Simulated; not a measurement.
# Yb4S6, PBE: a self-consistent calculation at fixed positions

Program: an electronic-structure code (development build), plane waves with its own PAW datasets. The cell matches entry 2009444 of the Crystallography Open Database, at 0.997 times its volume per atom.

## Input

Lengths are in Å, energies in eV and positions fractional. Keys for the starting density, mixing and convergence are left out.

```yaml
crystal:
  lattice:
    - [3.154957, -5.94864, 0.0]
    - [3.154957, -2.137676, -5.551273]
    - [7.185523, 0.0, 0.0]
  atoms:
    - { symbol: Yb, position: [0.65024, 0.65024, 0.04928] }
    - { symbol: Yb, position: [0.84976, 0.84976, 0.45072] }
    - { symbol: Yb, position: [0.34976, 0.34976, 0.95072] }
    - { symbol: Yb, position: [0.15024, 0.15024, 0.54928] }
    - { symbol: S, position: [0.0522, 0.75, 0.75] }
    - { symbol: S, position: [0.4478, 0.0522, 0.75] }
    - { symbol: S, position: [0.75, 0.4478, 0.75] }
    - { symbol: S, position: [0.9478, 0.25, 0.25] }
    - { symbol: S, position: [0.5522, 0.9478, 0.25] }
    - { symbol: S, position: [0.25, 0.5522, 0.25] }
kpoints:
  mp_grid: { grid: [3, 3, 3], shift: [0.0, 0.0, 0.0] }
magnetization:
  spin_polarized: false
scf:
  occupations: { method: fermi_dirac }
  lower_state_search: "off"
hamiltonian:
  pseudopotentials: { kind: paw }
  xc: pbe
basis:
  ecutwfc: 420
```

## Result

- Free energy: -60608.8855 eV per cell, -6060.8886 eV per atom (its zero depends on the PAW datasets)
- Energy extrapolated to zero smearing: -60608.5281 eV per cell
- Valence electrons: 132
- k-points at the start of the run: 6
- Spin: not polarised

Electrons near each atom are the smooth valence density's integral over a sphere (radii in Å: Yb 1.40, S 1.32). The spheres may overlap, only waves up to 11 Å⁻¹ are summed, and the values aren't ionic charges.

| Atom | Electrons |
|---|---|
| Yb 1 | 22.05 |
| Yb 2 | 22.05 |
| Yb 3 | 22.05 |
| Yb 4 | 22.05 |
| S 5 | 5.40 |
| S 6 | 5.40 |
| S 7 | 5.40 |
| S 8 | 5.40 |
| S 9 | 5.40 |
| S 10 | 5.40 |

Long-wave Fourier components of the smooth valence density, as its integral over the cell times exp(-iG·r), in electrons:

| h k l | d, Å | Re | Im |
|---|---|---|---|
| 0 1 1 | 4.904 | -28.4 | 0.00 |
| 1 0 1 | 4.904 | -28.4 | 0.00 |
| 1 1 0 | 4.904 | -28.4 | 0.00 |
| 0 1 -1 | 3.579 | -55.2 | 0.00 |
| 1 1 2 | 3.579 | -55.2 | 0.00 |
| 1 0 -1 | 3.579 | -55.2 | 0.00 |
| 2 1 1 | 3.367 | 60.5 | 0.00 |
| 1 -1 0 | 3.367 | 60.5 | 0.00 |
| 1 2 1 | 3.367 | 60.5 | 0.00 |
| 0 0 2 | 3.022 | 37.4 | 0.00 |
| 1 -1 -1 | 2.941 | -12.9 | 0.00 |
| 2 1 0 | 2.941 | 12.9 | 0.00 |
| 1 2 0 | 2.941 | -12.9 | 0.00 |
| 1 2 2 | 2.941 | 12.9 | 0.00 |

This state isn't known to be the ground state.
